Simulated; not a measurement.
# P2O6Hf4, PBE: a self-consistent calculation at fixed positions

Program: an electronic-structure code (development build), plane waves with its own PAW datasets. The cell is a known structure type with other elements put in, then strained and with its atoms displaced. It was generated, and needn't be a real material.

## Input

Lengths are in Å, energies in eV and positions fractional. Keys for the starting density, mixing and convergence are left out.

```yaml
crystal:
  lattice:
    - [2.627921, 4.545451, 0.006927]
    - [-2.606252, 4.53294, 0.001329]
    - [0.006437, 0.005482, 6.001276]
  atoms:
    - { symbol: P, position: [0.992865, 0.99598, 0.240158] }
    - { symbol: P, position: [0.99155, 0.024937, 0.731777] }
    - { symbol: O, position: [0.286085, 0.717804, 0.243847] }
    - { symbol: O, position: [0.285109, 0.99629, 0.749705] }
    - { symbol: O, position: [0.006238, 0.319001, 0.252827] }
    - { symbol: O, position: [0.695669, 0.292738, 0.757645] }
    - { symbol: O, position: [0.707745, 0.992992, 0.244669] }
    - { symbol: O, position: [0.997163, 0.70511, 0.742315] }
    - { symbol: Hf, position: [0.350193, 0.328819, 0.997702] }
    - { symbol: Hf, position: [0.687456, 0.660208, 0.489135] }
    - { symbol: Hf, position: [0.685658, 0.671523, 0.999478] }
    - { symbol: Hf, position: [0.337925, 0.3304, 0.504326] }
kpoints:
  mp_grid: { grid: [4, 4, 3], shift: [0.0, 0.5, 0.5] }
magnetization:
  spin_polarized: false
scf:
  occupations: { method: fermi_dirac }
  lower_state_search: "off"
hamiltonian:
  pseudopotentials: { kind: paw }
  xc: pbe
basis:
  ecutwfc: 420
```

## Result

- Free energy: -67795.7282 eV per cell, -5649.6440 eV per atom (its zero depends on the PAW datasets)
- Energy extrapolated to zero smearing: -67795.6332 eV per cell
- Valence electrons: 150
- k-points at the start of the run: 24
- Spin: not polarised

Electrons near each atom are the smooth valence density's integral over a sphere (radii in Å: P 1.39, O 0.95, Hf 1.40). The spheres may overlap, only waves up to 11 Å⁻¹ are summed, and the values aren't ionic charges.

| Atom | Electrons |
|---|---|
| P 1 | 8.14 |
| P 2 | 8.55 |
| O 3 | 5.93 |
| O 4 | 5.96 |
| O 5 | 5.79 |
| O 6 | 5.98 |
| O 7 | 5.98 |
| O 8 | 5.82 |
| Hf 9 | 24.25 |
| Hf 10 | 24.26 |
| Hf 11 | 24.25 |
| Hf 12 | 24.24 |

Long-wave Fourier components of the smooth valence density, as its integral over the cell times exp(-iG·r), in electrons:

| h k l | d, Å | Re | Im |
|---|---|---|---|
| 0 0 1 | 6.001 | 0.15 | -0.58 |
| 1 0 0 | 4.544 | -29.1 | 3.92 |
| 1 1 0 | 4.539 | -35.3 | 4.05 |
| 0 1 0 | 4.525 | -31.5 | -0.36 |
| 1 0 1 | 3.627 | -0.40 | 0.69 |
| 1 1 1 | 3.623 | -0.88 | 2.92 |
| 1 0 -1 | 3.618 | -3.75 | 1.27 |
| 1 1 -1 | 3.617 | 1.99 | -0.23 |
| 0 1 -1 | 3.615 | -1.26 | -0.12 |
| 0 1 1 | 3.611 | 4.04 | 1.15 |
| 0 0 2 | 3.001 | 40.9 | 0.91 |
| 2 1 0 | 2.625 | 51.8 | -11.6 |
| 1 -1 0 | 2.617 | 53.8 | -7.42 |
| 1 2 0 | 2.614 | 56.0 | -3.72 |

This state isn't known to be the ground state.
